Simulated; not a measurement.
# Y2F2Ag2, PBE: a self-consistent calculation at fixed positions

Program: an electronic-structure code (development build), plane waves with its own PAW datasets. The cell is a known structure type with other elements put in, then strained and with its atoms displaced. It was generated, and needn't be a real material.

## Input

Lengths are in Å, energies in eV and positions fractional. Keys for the starting density, mixing and convergence are left out.

```yaml
crystal:
  lattice:
    - [2.027057, 3.561924, 0.011815]
    - [-2.050119, 3.575238, 0.019343]
    - [-0.014782, 0.035321, 7.860794]
  atoms:
    - { symbol: "Y", position: [0.988844, 0.007556, 0.006333] }
    - { symbol: "Y", position: [0.002536, 0.00722, 0.504952] }
    - { symbol: F, position: [0.324846, 0.345709, 0.256359] }
    - { symbol: F, position: [0.665576, 0.667285, 0.756807] }
    - { symbol: Ag, position: [0.34435, 0.314113, 0.75459] }
    - { symbol: Ag, position: [0.657408, 0.655992, 0.264327] }
kpoints:
  mp_grid: { grid: [5, 5, 3], shift: [0.5, 0.5, 0.0] }
magnetization:
  spin_polarized: false
scf:
  occupations: { method: fermi_dirac }
  lower_state_search: "off"
hamiltonian:
  pseudopotentials: { kind: paw }
  xc: pbe
basis:
  ecutwfc: 420
```

## Result

- Free energy: -24494.5408 eV per cell, -4082.4235 eV per atom (its zero depends on the PAW datasets)
- Energy extrapolated to zero smearing: -24494.4775 eV per cell
- Valence electrons: 74
- k-points at the start of the run: 38
- Spin: not polarised

Electrons near each atom are the smooth valence density's integral over a sphere (radii in Å: Y 1.40, F 0.96, Ag 1.40). The spheres may overlap, only waves up to 11 Å⁻¹ are summed, and the values aren't ionic charges.

| Atom | Electrons |
|---|---|
| Y 1 | 8.72 |
| Y 2 | 8.75 |
| F 3 | 6.64 |
| F 4 | 6.64 |
| Ag 5 | 18.17 |
| Ag 6 | 18.17 |

Long-wave Fourier components of the smooth valence density, as its integral over the cell times exp(-iG·r), in electrons:

| h k l | d, Å | Re | Im |
|---|---|---|---|
| 0 0 1 | 7.861 | -1.08 | -0.02 |
| 0 0 2 | 3.930 | -27.9 | 3.56 |
| 1 1 0 | 3.568 | -6.61 | -1.34 |
| 0 1 0 | 3.550 | -7.37 | -1.56 |
| 1 0 0 | 3.530 | -9.03 | 0.25 |
| 1 1 1 | 3.260 | -13.4 | -0.74 |
| 0 1 1 | 3.245 | 14.3 | 1.52 |
| 1 1 -1 | 3.239 | 13.8 | 3.74 |
| 0 1 -1 | 3.226 | -13.2 | -3.46 |
| 1 0 1 | 3.222 | 12.6 | -0.93 |
| 1 0 -1 | 3.219 | -11.8 | 0.06 |
| 1 1 2 | 2.654 | 25.8 | -1.64 |
| 0 1 2 | 2.644 | 23.8 | -1.95 |
| 1 1 -2 | 2.630 | 22.9 | 2.72 |

This state isn't known to be the ground state.
